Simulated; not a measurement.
# Nd2Ta2O8, BLYP +U: a self-consistent calculation at fixed positions

Program: an electronic-structure code (development build), plane waves with its own PAW datasets. The cell matches entry 7707932 of the Crystallography Open Database, at 1.045 times its volume per atom.

## Input

Lengths are in Å, energies in eV and positions fractional. Keys for the starting density, mixing and convergence are left out.

```yaml
crystal:
  lattice:
    - [-3.05079432, 5.68987891, 2.57686945]
    - [2.53448279, -5.68987891, 2.57686945]
    - [3.05079432, 5.68987891, -2.57686945]
  atoms:
    - { symbol: Nd, position: [0.11736, 0.25, 0.36736] }
    - { symbol: Nd, position: [0.88264, 0.75, 0.63264] }
    - { symbol: Ta, position: [0.65064, 0.25, 0.90064] }
    - { symbol: Ta, position: [0.34936, 0.75, 0.09936] }
    - { symbol: O, position: [0.93603, 0.2327, 0.73273] }
    - { symbol: O, position: [0.50003, 0.2673, 0.20333] }
    - { symbol: O, position: [0.06397, 0.7673, 0.26727] }
    - { symbol: O, position: [0.49997, 0.7327, 0.79667] }
    - { symbol: O, position: [0.69508, 0.1406, 0.35828] }
    - { symbol: O, position: [0.21768, 0.3594, 0.05448] }
    - { symbol: O, position: [0.30492, 0.8594, 0.64172] }
    - { symbol: O, position: [0.78232, 0.6406, 0.94552] }
kpoints:
  mp_grid: { grid: [4, 5, 4], shift: [0.5, 0.5, 0.0] }
magnetization:
  spin_polarized: false
scf:
  occupations: { method: fermi_dirac }
hamiltonian:
  pseudopotentials: { kind: paw }
  xc: blyp
  hubbard:
    projectors: atomic
    sites: [{ species: Nd, l: f, u: 5.89, j: 0.77 }]
basis:
  ecutwfc: 420
```

## Result

- Free energy: -39180.3176 eV per cell, -3265.0265 eV per atom (its zero depends on the PAW datasets)
- Energy extrapolated to zero smearing: -39180.1877 eV per cell
- Valence electrons: 102
- k-points at the start of the run: 40
- Spin: not polarised

Electrons near each atom are the smooth valence density's integral over a sphere (radii in Å: Nd 1.40, Ta 1.40, O 0.95). The spheres may overlap, only waves up to 11 Å⁻¹ are summed, and the values aren't ionic charges.

| Atom | Electrons |
|---|---|
| Nd 1 | 11.41 |
| Nd 2 | 11.41 |
| Ta 3 | 11.86 |
| Ta 4 | 11.86 |
| O 5 | 5.76 |
| O 6 | 5.76 |
| O 7 | 5.76 |
| O 8 | 5.76 |
| O 9 | 5.78 |
| O 10 | 5.78 |
| O 11 | 5.78 |
| O 12 | 5.78 |

Eigenvalues of the Hubbard occupation matrices (for one spin):

- Nd 1 4f: 0.01 0.01 0.01 0.02 0.04 0.53 1.00
- Nd 2 4f: 0.01 0.01 0.01 0.02 0.04 0.53 1.00

Long-wave Fourier components of the smooth valence density, as its integral over the cell times exp(-iG·r), in electrons:

| h k l | d, Å | Re | Im |
|---|---|---|---|
| 1 -1 1 | 5.690 | -5.84 | 0.00 |
| 0 0 1 | 4.994 | 7.44 | 0.00 |
| 1 -1 0 | 4.994 | -7.44 | 0.00 |
| 0 1 -1 | 4.695 | 1.24 | 0.00 |
| 1 0 0 | 4.695 | 1.24 | 0.00 |
| 0 1 -2 | 3.262 | -29.0 | 0.00 |
| 2 -1 0 | 3.262 | 29.0 | 0.00 |
| 1 -1 2 | 3.133 | -0.44 | 0.00 |
| 2 -2 1 | 3.133 | 0.44 | 0.00 |
| 1 -2 2 | 3.055 | 5.60 | 0.00 |
| 2 -1 1 | 3.055 | 5.60 | 0.00 |
| 1 0 1 | 3.045 | -25.4 | 0.00 |
| 1 -2 1 | 3.045 | 25.4 | 0.00 |
| 2 -2 2 | 2.845 | -1.50 | 0.00 |

This state isn't known to be the ground state.
